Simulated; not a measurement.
# TiS4Cr2Ge, r2SCAN +U: a self-consistent calculation at fixed positions

Program: an electronic-structure code (development build), plane waves with its own PAW datasets. The cell is a known structure type with other elements put in, at an estimated volume. It was generated, and needn't be a real material.

## Input

Lengths are in Å, energies in eV and positions fractional. Keys for the starting density, mixing and convergence are left out.

```yaml
crystal:
  lattice:
    - [0.0, 5.2945873, 0.0]
    - [5.2945873, 0.0, 0.0]
    - [2.64729415, 2.64729415, -5.23434999]
  atoms:
    - { symbol: Ti, position: [0.0, 0.0, 0.0] }
    - { symbol: S, position: [0.387, 0.387, 0.736] }
    - { symbol: S, position: [0.613, 0.123, 0.264] }
    - { symbol: S, position: [0.877, 0.877, 0.736] }
    - { symbol: S, position: [0.123, 0.613, 0.264] }
    - { symbol: Cr, position: [0.75, 0.25, 0.5] }
    - { symbol: Cr, position: [0.25, 0.75, 0.5] }
    - { symbol: Ge, position: [0.5, 0.5, 0.0] }
kpoints:
  mp_grid: { grid: [4, 4, 4], shift: [0.0, 0.0, 0.0] }
magnetization:
  spin_polarized: true
scf:
  occupations: { method: tetrahedron }
hamiltonian:
  pseudopotentials: { kind: paw }
  xc: r2scan
  hubbard:
    projectors: all-electron-ortho-atomic
    sites:
      - { species: Cr, l: d, u: 7.49, j: 0.44 }
      - { species: Ti, l: d, u: 6.06, j: 0.62 }
basis:
  ecutwfc: 500
```

## Result

- Free energy: -17192.4097 eV per cell, -2149.0512 eV per atom (its zero depends on the PAW datasets)
- Valence electrons: 78
- k-points at the start of the run: 36 (the crystal's symmetry wasn't imposed)
- Spin: collinear
- Total spin moment of the cell: about 2.0 μB

Electrons near each atom are the smooth valence density's integral over a sphere (radii in Å: Ti 1.40, S 1.32, Cr 1.40, Ge 1.40). The spheres may overlap, only waves up to 11 Å⁻¹ are summed, and the values aren't ionic charges. The spin moments are the program's own, from other spheres that don't overlap.

| Atom | Electrons | Spin moment, μB |
|---|---|---|
| Ti 1 | 11.08 | 1.41 |
| S 2 | 5.72 | 0.00 |
| S 3 | 5.72 | 0.00 |
| S 4 | 5.72 | 0.00 |
| S 5 | 5.72 | 0.00 |
| Cr 6 | 13.83 | -3.60 |
| Cr 7 | 13.83 | 3.61 |
| Ge 8 | 13.15 | 0.03 |

Long-wave Fourier components of the smooth valence density, as its integral over the cell times exp(-iG·r), in electrons:

| h k l | d, Å | Re | Im |
|---|---|---|---|
| 0 0 1 | 5.234 | -3.90 | 0.00 |
| 0 1 1 | 4.725 | -2.51 | 0.00 |
| 1 0 1 | 4.725 | -2.51 | 0.00 |
| 0 1 0 | 4.725 | -2.51 | 0.00 |
| 1 0 0 | 4.725 | -2.51 | 0.00 |
| 1 -1 0 | 3.744 | -2.39 | 0.00 |
| 1 1 1 | 3.744 | -2.39 | 0.00 |
| 1 1 2 | 3.045 | 36.2 | -11.0 |
| 1 -1 1 | 3.045 | 36.2 | 11.0 |
| 1 -1 -1 | 3.045 | 36.2 | -11.0 |
| 1 1 0 | 3.045 | 36.2 | 11.0 |
| 0 1 2 | 2.914 | -1.89 | 0.00 |
| 1 0 2 | 2.914 | -1.89 | 0.00 |
| 0 1 -1 | 2.914 | -1.89 | 0.00 |

This state isn't known to be the ground state.
